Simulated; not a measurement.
# Ge2Gd3Sc, PBE: a self-consistent calculation at fixed positions

Program: an electronic-structure code (development build), plane waves with its own PAW datasets. The cell is a crystal's, with a point defect. It was generated, and needn't be a real material.

## Input

Lengths are in Å, energies in eV and positions fractional. Keys for the starting density, mixing and convergence are left out.

```yaml
crystal:
  lattice:
    - [2.565727, 4.442985, 0.018782]
    - [-2.625229, 4.477338, 0.023701]
    - [-0.006137, 0.030597, 6.377759]
  atoms:
    - { symbol: Ge, position: [0.364443, 0.272606, 0.240375] }
    - { symbol: Ge, position: [0.711896, 0.643106, 0.734408] }
    - { symbol: Gd, position: [0.306391, 0.3703, 0.77052] }
    - { symbol: Gd, position: [0.685817, 0.614851, 0.251414] }
    - { symbol: Sc, position: [0.042963, 0.955963, 0.996756] }
    - { symbol: Gd, position: [0.970768, 0.010179, 0.498062] }
kpoints:
  mp_grid: { grid: [4, 4, 3], shift: [0.5, 0.5, 0.0] }
magnetization:
  spin_polarized: false
scf:
  occupations: { method: fermi_dirac }
  lower_state_search: "off"
hamiltonian:
  pseudopotentials: { kind: paw }
  xc: pbe
basis:
  ecutwfc: 420
```

## Result

- Free energy: -38704.7671 eV per cell, -6450.7945 eV per atom (its zero depends on the PAW datasets)
- Energy extrapolated to zero smearing: -38703.5849 eV per cell
- Valence electrons: 93
- k-points at the start of the run: 24
- Spin: not polarised

Electrons near each atom are the smooth valence density's integral over a sphere (radii in Å: Ge 1.40, Gd 1.40, Sc 1.40). The spheres may overlap, only waves up to 11 Å⁻¹ are summed, and the values aren't ionic charges.

| Atom | Electrons |
|---|---|
| Ge 1 | 12.93 |
| Ge 2 | 12.97 |
| Gd 3 | 15.99 |
| Gd 4 | 15.93 |
| Sc 5 | 9.45 |
| Gd 6 | 15.95 |

Long-wave Fourier components of the smooth valence density, as its integral over the cell times exp(-iG·r), in electrons:

| h k l | d, Å | Re | Im |
|---|---|---|---|
| 0 0 1 | 6.378 | -4.74 | -0.16 |
| 0 1 0 | 4.512 | -7.10 | -1.96 |
| 1 0 0 | 4.461 | 0.85 | 2.60 |
| 1 1 0 | 4.460 | -3.31 | 0.58 |
| 0 1 1 | 3.695 | -7.91 | -4.23 |
| 0 1 -1 | 3.672 | -3.33 | 4.46 |
| 1 1 1 | 3.671 | -11.1 | 0.30 |
| 1 0 1 | 3.661 | -1.47 | -2.13 |
| 1 0 -1 | 3.650 | -9.76 | -12.5 |
| 1 1 -1 | 3.639 | 0.54 | 2.56 |
| 0 0 2 | 3.189 | -24.0 | 0.40 |
| 0 1 2 | 2.612 | 36.1 | 3.12 |
| 1 1 2 | 2.606 | 30.0 | 3.21 |
| 1 0 2 | 2.598 | 31.7 | -1.06 |

This state isn't known to be the ground state.
